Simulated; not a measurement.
# Sb4Nb5, a composed functional: a self-consistent calculation at fixed positions

Program: an electronic-structure code (development build), plane waves with its own PAW datasets. The cell matches entry 1538078 of the Crystallography Open Database, at 0.986 times its volume per atom.

## Input

Lengths are in Å, energies in eV and positions fractional. Keys for the starting density, mixing and convergence are left out.

```yaml
crystal:
  lattice:
    - [0.0, 0.0, 3.540218]
    - [5.133246, -5.133246, 1.770109]
    - [5.133246, 5.133246, -1.770109]
  atoms:
    - { symbol: Sb, position: [0.28, 0.78, 0.34] }
    - { symbol: Sb, position: [0.06, 0.66, 0.78] }
    - { symbol: Sb, position: [0.72, 0.22, 0.66] }
    - { symbol: Sb, position: [0.94, 0.34, 0.22] }
    - { symbol: Nb, position: [0.38, 0.93, 0.69] }
    - { symbol: Nb, position: [0.31, 0.31, 0.93] }
    - { symbol: Nb, position: [0.62, 0.07, 0.31] }
    - { symbol: Nb, position: [0.69, 0.69, 0.07] }
    - { symbol: Nb, position: [0.0, 0.0, 0.0] }
kpoints:
  mp_grid: { grid: [5, 3, 3], shift: [0.5, 0.5, 0.5] }
magnetization:
  spin_polarized: false
scf:
  occupations: { method: fermi_dirac }
  lower_state_search: "off"
hamiltonian:
  pseudopotentials: { kind: paw }
  xc: { exchange: { pbe: 0.29, rpw86: 0.71 }, correlation: vwn5 }
basis:
  ecutwfc: 420
```

## Result

- Free energy: -49448.1315 eV per cell, -5494.2368 eV per atom (its zero depends on the PAW datasets)
- Energy extrapolated to zero smearing: -49448.0608 eV per cell
- Valence electrons: 125
- k-points at the start of the run: 23
- Spin: not polarised

Electrons near each atom are the smooth valence density's integral over a sphere (radii in Å: Sb 1.40, Nb 1.40). The spheres may overlap, only waves up to 11 Å⁻¹ are summed, and the values aren't ionic charges.

| Atom | Electrons |
|---|---|
| Sb 1 | 13.51 |
| Sb 2 | 13.51 |
| Sb 3 | 13.51 |
| Sb 4 | 13.51 |
| Nb 5 | 11.54 |
| Nb 6 | 11.55 |
| Nb 7 | 11.54 |
| Nb 8 | 11.55 |
| Nb 9 | 11.57 |

Long-wave Fourier components of the smooth valence density, as its integral over the cell times exp(-iG·r), in electrons:

| h k l | d, Å | Re | Im |
|---|---|---|---|
| 0 0 1 | 7.260 | 14.4 | 0.00 |
| 0 1 0 | 7.260 | 14.4 | 0.00 |
| 0 1 1 | 5.133 | -8.21 | 0.00 |
| 0 1 -1 | 5.133 | -8.21 | 0.00 |
| 0 0 2 | 3.630 | -21.1 | 0.00 |
| 0 2 0 | 3.630 | -21.1 | 0.00 |
| 1 0 0 | 3.347 | 5.21 | 0.00 |
| 1 0 -1 | 3.347 | 5.22 | 0.00 |
| 1 1 0 | 3.347 | 5.21 | 0.00 |
| 1 1 -1 | 3.347 | 5.22 | 0.00 |
| 0 1 2 | 3.247 | -5.66 | 0.00 |
| 0 1 -2 | 3.247 | 9.97 | 0.00 |
| 0 2 1 | 3.247 | 9.97 | 0.00 |
| 0 2 -1 | 3.247 | -5.66 | 0.00 |

This state isn't known to be the ground state.
